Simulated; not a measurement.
# Cr2O2S4Nd2, PBE: a self-consistent calculation at fixed positions

Program: an electronic-structure code (development build), plane waves with its own PAW datasets. The cell is strained, with displaced atoms. It was generated, and needn't be a real material.

## Input

Lengths are in Å, energies in eV and positions fractional. Keys for the starting density, mixing and convergence are left out.

```yaml
crystal:
  lattice:
    - [-0.064304, -0.023157, 3.630856]
    - [-0.020577, -8.353264, 0.0493]
    - [5.588603, 0.022946, 1.715292]
  atoms:
    - { symbol: Cr, position: [0.494207, 0.496453, 0.997747] }
    - { symbol: Cr, position: [0.965671, 0.992047, 0.011877] }
    - { symbol: O, position: [0.859658, 0.950275, 0.325321] }
    - { symbol: O, position: [0.157091, 0.053465, 0.672891] }
    - { symbol: S, position: [0.529621, 0.800546, 0.914638] }
    - { symbol: S, position: [0.46062, 0.196697, 0.089337] }
    - { symbol: Nd, position: [0.257668, 0.787495, 0.467311] }
    - { symbol: Nd, position: [0.720031, 0.213093, 0.518548] }
    - { symbol: S, position: [0.862872, 0.533043, 0.267673] }
    - { symbol: S, position: [0.155138, 0.473815, 0.734197] }
kpoints:
  mp_grid: { grid: [5, 2, 3], shift: [0.0, 0.5, 0.0] }
magnetization:
  spin_polarized: false
scf:
  occupations: { method: fermi_dirac }
  lower_state_search: "off"
hamiltonian:
  pseudopotentials: { kind: paw }
  xc: pbe
basis:
  ecutwfc: 420
```

## Result

- Free energy: -26168.5818 eV per cell, -2616.8582 eV per atom (its zero depends on the PAW datasets)
- Energy extrapolated to zero smearing: -26167.8568 eV per cell
- Valence electrons: 92
- k-points at the start of the run: 15
- Spin: not polarised

Electrons near each atom are the smooth valence density's integral over a sphere (radii in Å: Cr 1.40, O 0.95, S 1.32, Nd 1.40). The spheres may overlap, only waves up to 11 Å⁻¹ are summed, and the values aren't ionic charges.

| Atom | Electrons |
|---|---|
| Cr 1 | 13.47 |
| Cr 2 | 13.86 |
| O 3 | 5.72 |
| O 4 | 5.65 |
| S 5 | 5.35 |
| S 6 | 5.35 |
| Nd 7 | 11.50 |
| Nd 8 | 11.48 |
| S 9 | 5.40 |
| S 10 | 5.42 |

Long-wave Fourier components of the smooth valence density, as its integral over the cell times exp(-iG·r), in electrons:

| h k l | d, Å | Re | Im |
|---|---|---|---|
| 0 1 0 | 8.352 | 9.51 | 0.47 |
| 0 0 1 | 5.618 | 5.08 | -1.80 |
| 0 1 -1 | 4.680 | -9.45 | 1.95 |
| 0 1 1 | 4.644 | -2.52 | -0.78 |
| 0 2 0 | 4.176 | 15.4 | 1.00 |
| 1 0 0 | 3.490 | 1.27 | 0.93 |
| 1 0 1 | 3.418 | 2.12 | 0.26 |
| 0 2 -1 | 3.365 | 22.6 | 1.55 |
| 0 2 1 | 3.338 | 26.4 | 1.55 |
| 1 1 0 | 3.236 | 28.0 | 4.10 |
| 1 -1 0 | 3.204 | 9.65 | 0.48 |
| 1 1 1 | 3.173 | 8.63 | 0.92 |
| 1 -1 1 | 3.154 | 25.3 | 2.89 |
| 0 0 2 | 2.809 | 21.7 | -0.12 |

This state isn't known to be the ground state.
